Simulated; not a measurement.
# Au7K4Ge2, PBE: a self-consistent calculation at fixed positions

Program: an electronic-structure code (development build), plane waves with its own PAW datasets. The cell is disordered. It was generated, and needn't be a real material.

## Input

Lengths are in Å, energies in eV and positions fractional. Keys for the starting density, mixing and convergence are left out.

```yaml
crystal:
  lattice:
    - [7.112204, 0.909207, -0.637304]
    - [-0.649216, 7.25164, 1.216511]
    - [-0.820494, -0.071363, 6.788483]
  atoms:
    - { symbol: Au, position: [0.961829, 0.839606, 0.127939] }
    - { symbol: K, position: [0.229958, 0.591623, 0.512456] }
    - { symbol: K, position: [0.148111, 0.178527, 0.308628] }
    - { symbol: Au, position: [0.765562, 0.768185, 0.635868] }
    - { symbol: Au, position: [0.792888, 0.37908, 0.422365] }
    - { symbol: Au, position: [0.034448, 0.522719, 0.896813] }
    - { symbol: Au, position: [0.258441, 0.235491, 0.850077] }
    - { symbol: Au, position: [0.572499, 0.153538, 0.632484] }
    - { symbol: Au, position: [0.312902, 0.725555, 0.077247] }
    - { symbol: Ge, position: [0.30781, 0.926758, 0.717007] }
    - { symbol: Ge, position: [0.902904, 0.172379, 0.885589] }
    - { symbol: K, position: [0.593289, 0.023782, 0.217042] }
    - { symbol: K, position: [0.61286, 0.476606, 0.949106] }
kpoints:
  mp_grid: { grid: [3, 3, 3], shift: [0.0, 0.0, 0.0] }
magnetization:
  spin_polarized: false
scf:
  occupations: { method: fermi_dirac }
  lower_state_search: "off"
hamiltonian:
  pseudopotentials: { kind: paw }
  xc: pbe
basis:
  ecutwfc: 420
```

## Result

- Free energy: -106785.8051 eV per cell, -8214.2927 eV per atom (its zero depends on the PAW datasets)
- Energy extrapolated to zero smearing: -106785.7157 eV per cell
- Valence electrons: 197
- k-points at the start of the run: 14
- Spin: not polarised

Electrons near each atom are the smooth valence density's integral over a sphere (radii in Å: Au 1.40, K 1.40, Ge 1.40). The spheres may overlap, only waves up to 11 Å⁻¹ are summed, and the values aren't ionic charges.

| Atom | Electrons |
|---|---|
| Au 1 | 17.77 |
| K 2 | 7.89 |
| K 3 | 7.91 |
| Au 4 | 17.70 |
| Au 5 | 17.73 |
| Au 6 | 17.82 |
| Au 7 | 17.86 |
| Au 8 | 17.83 |
| Au 9 | 17.83 |
| Ge 10 | 12.73 |
| Ge 11 | 12.71 |
| K 12 | 7.90 |
| K 13 | 7.92 |

Long-wave Fourier components of the smooth valence density, as the integral over the cell of the density times exp(-iG·r), in electrons:

| h k l | d, Å | Re | Im |
|---|---|---|---|
| 0 1 0 | 7.269 | 4.73 | -2.65 |
| 1 0 0 | 7.029 | 16.1 | -0.45 |
| 0 0 1 | 6.589 | 18.2 | 30.5 |
| 1 0 -1 | 5.422 | 16.9 | -21.5 |
| 0 1 1 | 5.364 | 12.7 | 14.4 |
| 1 1 0 | 5.208 | -8.46 | 4.96 |
| 1 -1 0 | 4.911 | -23.2 | -11.4 |
| 1 -1 -1 | 4.563 | 4.79 | 11.1 |
| 0 1 -1 | 4.510 | -18.6 | 9.20 |
| 1 0 1 | 4.363 | 25.4 | -36.0 |
| 1 1 -1 | 4.158 | 10.3 | 31.3 |
| 1 1 1 | 4.017 | 11.1 | -26.1 |
| 0 2 0 | 3.635 | -25.9 | -4.32 |
| 1 -1 1 | 3.515 | 11.2 | 10.9 |

This state isn't known to be the ground state.
